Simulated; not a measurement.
# Eu2Cl2O4H4, PBE: a self-consistent calculation at fixed positions

Program: an electronic-structure code (development build), plane waves with its own PAW datasets. The cell is strained, with displaced atoms. It was generated, and needn't be a real material.

## Input

Lengths are in Å, energies in eV and positions fractional. Keys for the starting density, mixing and convergence are left out.

```yaml
crystal:
  lattice:
    - [6.157103, -0.010234, 0.082371]
    - [-0.006283, 3.841887, 0.005776]
    - [-2.443703, 0.01373, 6.282067]
  atoms:
    - { symbol: Eu, position: [0.305086, 0.236552, 0.136956] }
    - { symbol: Eu, position: [0.696929, 0.746339, 0.868247] }
    - { symbol: Cl, position: [0.247401, 0.748217, 0.443725] }
    - { symbol: Cl, position: [0.752647, 0.25084, 0.563556] }
    - { symbol: O, position: [0.101891, 0.744748, 0.918282] }
    - { symbol: O, position: [0.902016, 0.244368, 0.087071] }
    - { symbol: O, position: [0.568881, 0.753307, 0.162554] }
    - { symbol: O, position: [0.430564, 0.241556, 0.837438] }
    - { symbol: H, position: [0.070206, 0.756952, 0.764309] }
    - { symbol: H, position: [0.933922, 0.247042, 0.23272] }
    - { symbol: H, position: [0.684884, 0.740311, 0.307377] }
    - { symbol: H, position: [0.317624, 0.242741, 0.691586] }
kpoints:
  mp_grid: { grid: [3, 5, 3], shift: [0.0, 0.0, 0.5] }
magnetization:
  spin_polarized: false
scf:
  occupations: { method: fermi_dirac }
  lower_state_search: "off"
hamiltonian:
  pseudopotentials: { kind: paw }
  xc: pbe
total_charge: -1
basis:
  ecutwfc: 420
```

## Result

- Free energy: -22016.6530 eV per cell, -1834.7211 eV per atom (its zero depends on the PAW datasets)
- Energy extrapolated to zero smearing: -22015.8554 eV per cell
- Valence electrons: 77
- k-points at the start of the run: 23
- Spin: not polarised

Electrons near each atom are the smooth valence density's integral over a sphere (radii in Å: Eu 1.40, Cl 1.28, O 0.95, H 0.66). The spheres may overlap, only waves up to 11 Å⁻¹ are summed, and the values aren't ionic charges.

| Atom | Electrons |
|---|---|
| Eu 1 | 14.84 |
| Eu 2 | 14.83 |
| Cl 3 | 6.30 |
| Cl 4 | 6.30 |
| O 5 | 5.87 |
| O 6 | 5.92 |
| O 7 | 5.87 |
| O 8 | 5.87 |
| H 9 | 1.01 |
| H 10 | 1.17 |
| H 11 | 1.01 |
| H 12 | 1.02 |

Long-wave Fourier components of the smooth valence density, as its integral over the cell times exp(-iG·r), in electrons:

| h k l | d, Å | Re | Im |
|---|---|---|---|
| 0 0 1 | 6.314 | 23.5 | -0.22 |
| 1 0 0 | 5.768 | -9.52 | -0.09 |
| 1 0 -1 | 5.277 | 10.8 | 0.25 |
| 0 1 0 | 3.842 | 1.06 | 0.03 |
| 1 0 1 | 3.667 | -13.6 | 0.25 |
| 1 0 -2 | 3.298 | 14.2 | 0.30 |
| 0 1 1 | 3.287 | -8.71 | -0.53 |
| 0 1 -1 | 3.278 | 10.0 | 1.09 |
| 1 -1 0 | 3.200 | 9.97 | -0.97 |
| 1 1 0 | 3.195 | -10.9 | -0.92 |
| 0 0 2 | 3.157 | 1.55 | -0.36 |
| 1 -1 -1 | 3.112 | 9.00 | -0.24 |
| 1 1 -1 | 3.099 | -8.94 | -0.85 |
| 2 0 -1 | 3.059 | -5.18 | 0.15 |

This state isn't known to be the ground state.
